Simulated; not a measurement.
# Ce3GaBr3, a composed functional: a self-consistent calculation at fixed positions

Program: an electronic-structure code (development build), plane waves with its own PAW datasets. The cell is disordered. It was generated, and needn't be a real material.

## Input

Lengths are in Å, energies in eV and positions fractional. Keys for the starting density, mixing and convergence are left out.

```yaml
crystal:
  lattice:
    - [6.444608, 0.407751, -0.410595]
    - [-0.610496, 5.451927, 1.384257]
    - [0.328, 0.788398, 6.906773]
  atoms:
    - { symbol: Ce, position: [0.758697, 0.588425, 0.448396] }
    - { symbol: Ce, position: [0.392056, 0.115599, 0.323206] }
    - { symbol: Ce, position: [0.21816, 0.317406, 0.769139] }
    - { symbol: Ga, position: [0.907721, 0.177307, 0.189796] }
    - { symbol: Br, position: [0.679445, 0.11138, 0.877639] }
    - { symbol: Br, position: [0.613554, 0.624138, 0.891558] }
    - { symbol: Br, position: [0.013002, 0.684456, 0.010187] }
kpoints:
  mp_grid: { grid: [3, 4, 3], shift: [0.5, 0.5, 0.5] }
magnetization:
  spin_polarized: false
scf:
  occupations: { method: fermi_dirac }
  lower_state_search: "off"
hamiltonian:
  pseudopotentials: { kind: paw }
  xc: { exchange: b88, correlation: pbe }
basis:
  ecutwfc: 420
```

## Result

- Free energy: -31980.1411 eV per cell, -4568.5916 eV per atom (its zero depends on the PAW datasets)
- Energy extrapolated to zero smearing: -31979.5874 eV per cell
- Valence electrons: 70
- k-points at the start of the run: 18
- Spin: not polarised

Electrons near each atom are the smooth valence density's integral over a sphere (radii in Å: Ce 1.40, Ga 1.40, Br 1.40). The spheres may overlap, only waves up to 11 Å⁻¹ are summed, and the values aren't ionic charges.

| Atom | Electrons |
|---|---|
| Ce 1 | 9.27 |
| Ce 2 | 9.25 |
| Ce 3 | 9.25 |
| Ga 4 | 11.83 |
| Br 5 | 6.13 |
| Br 6 | 6.14 |
| Br 7 | 6.10 |

Long-wave Fourier components of the smooth valence density, as its integral over the cell times exp(-iG·r), in electrons:

| h k l | d, Å | Re | Im |
|---|---|---|---|
| 0 0 1 | 6.527 | 6.80 | -5.85 |
| 1 0 0 | 6.457 | 3.84 | 9.27 |
| 0 1 0 | 5.296 | -1.23 | -13.9 |
| 0 1 1 | 5.061 | -1.90 | -11.8 |
| 1 0 1 | 4.622 | 12.2 | -4.58 |
| 1 0 -1 | 4.559 | 0.28 | 7.27 |
| 1 -1 0 | 4.228 | 5.00 | -0.16 |
| 1 -1 -1 | 4.083 | -0.03 | 3.77 |
| 1 1 0 | 3.974 | -7.73 | -4.89 |
| 1 1 1 | 3.890 | 0.89 | 0.07 |
| 0 1 -1 | 3.553 | 7.94 | 7.18 |
| 0 1 2 | 3.345 | -12.4 | 16.3 |
| 0 0 2 | 3.263 | -6.66 | 8.37 |
| 2 0 0 | 3.229 | -3.24 | 5.76 |

This state isn't known to be the ground state.
